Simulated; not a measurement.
# Re4Se4Cu4Cl4, r2SCAN: a self-consistent calculation at fixed positions

Program: an electronic-structure code (development build), plane waves with its own PAW datasets. The cell is a known structure type with other elements put in, at an estimated volume. It was generated, and needn't be a real material.

## Input

Lengths are in Å, energies in eV and positions fractional. Keys for the starting density, mixing and convergence are left out.

```yaml
crystal:
  lattice:
    - [6.626822, 0.0, 0.0]
    - [0.0, 12.172744, 0.0]
    - [0.0, 0.0, 4.058122]
  atoms:
    - { symbol: Re, position: [0.10824, 0.2606, 0.0] }
    - { symbol: Re, position: [0.89176, 0.7394, 0.0] }
    - { symbol: Re, position: [0.60824, 0.2394, 0.0] }
    - { symbol: Re, position: [0.39176, 0.7606, 0.0] }
    - { symbol: Se, position: [0.3394, 0.1118, 0.0] }
    - { symbol: Se, position: [0.6606, 0.8882, 0.0] }
    - { symbol: Se, position: [0.8394, 0.3882, 0.0] }
    - { symbol: Se, position: [0.1606, 0.6118, 0.0] }
    - { symbol: Cu, position: [0.2445, 0.0461, 0.5] }
    - { symbol: Cu, position: [0.7555, 0.9539, 0.5] }
    - { symbol: Cu, position: [0.7445, 0.4539, 0.5] }
    - { symbol: Cu, position: [0.2555, 0.5461, 0.5] }
    - { symbol: Cl, position: [0.3545, 0.3767, 0.5] }
    - { symbol: Cl, position: [0.6455, 0.6233, 0.5] }
    - { symbol: Cl, position: [0.8545, 0.1233, 0.5] }
    - { symbol: Cl, position: [0.1455, 0.8767, 0.5] }
kpoints:
  mp_grid: { grid: [3, 2, 5], shift: [0.5, 0.5, 0.5] }
magnetization:
  spin_polarized: false
scf:
  occupations: { method: gaussian, width: 0.2606 }
  lower_state_search: "off"
hamiltonian:
  pseudopotentials: { kind: paw }
  xc: r2scan
basis:
  ecutwfc: 500
```

## Result

- Free energy: -96281.2554 eV per cell, -6017.5785 eV per atom (its zero depends on the PAW datasets)
- Energy extrapolated to zero smearing: -96280.9794 eV per cell
- Valence electrons: 228
- k-points at the start of the run: 6
- Spin: not polarised

Electrons near each atom are the smooth valence density's integral over a sphere (radii in Å: Re 1.40, Se 1.40, Cu 1.40, Cl 1.28). The spheres may overlap, only waves up to 11 Å⁻¹ are summed, and the values aren't ionic charges.

| Atom | Electrons |
|---|---|
| Re 1 | 13.40 |
| Re 2 | 13.40 |
| Re 3 | 13.40 |
| Re 4 | 13.40 |
| Se 5 | 15.57 |
| Se 6 | 15.57 |
| Se 7 | 15.57 |
| Se 8 | 15.57 |
| Cu 9 | 18.80 |
| Cu 10 | 18.80 |
| Cu 11 | 18.80 |
| Cu 12 | 18.80 |
| Cl 13 | 6.22 |
| Cl 14 | 6.22 |
| Cl 15 | 6.22 |
| Cl 16 | 6.22 |

Long-wave Fourier components of the smooth valence density, as its integral over the cell times exp(-iG·r), in electrons:

| h k l | d, Å | Re | Im |
|---|---|---|---|
| 0 2 0 | 6.086 | 18.5 | 0.00 |
| 1 1 0 | 5.820 | -13.4 | 0.00 |
| 1 -1 0 | 5.820 | -13.4 | 0.00 |
| 1 2 0 | 4.483 | -60.8 | 0.00 |
| 1 -2 0 | 4.483 | 60.8 | 0.00 |
| 0 0 1 | 4.058 | 9.41 | 0.00 |
| 1 3 0 | 3.460 | 13.3 | 0.00 |
| 1 -3 0 | 3.460 | 13.3 | 0.00 |
| 0 2 1 | 3.376 | -80.2 | 0.00 |
| 0 2 -1 | 3.376 | -80.2 | 0.00 |
| 1 1 1 | 3.329 | -29.5 | 0.00 |
| 1 1 -1 | 3.329 | -29.5 | 0.00 |
| 1 -1 1 | 3.329 | -29.5 | 0.00 |
| 1 -1 -1 | 3.329 | -29.5 | 0.00 |

This state isn't known to be the ground state.
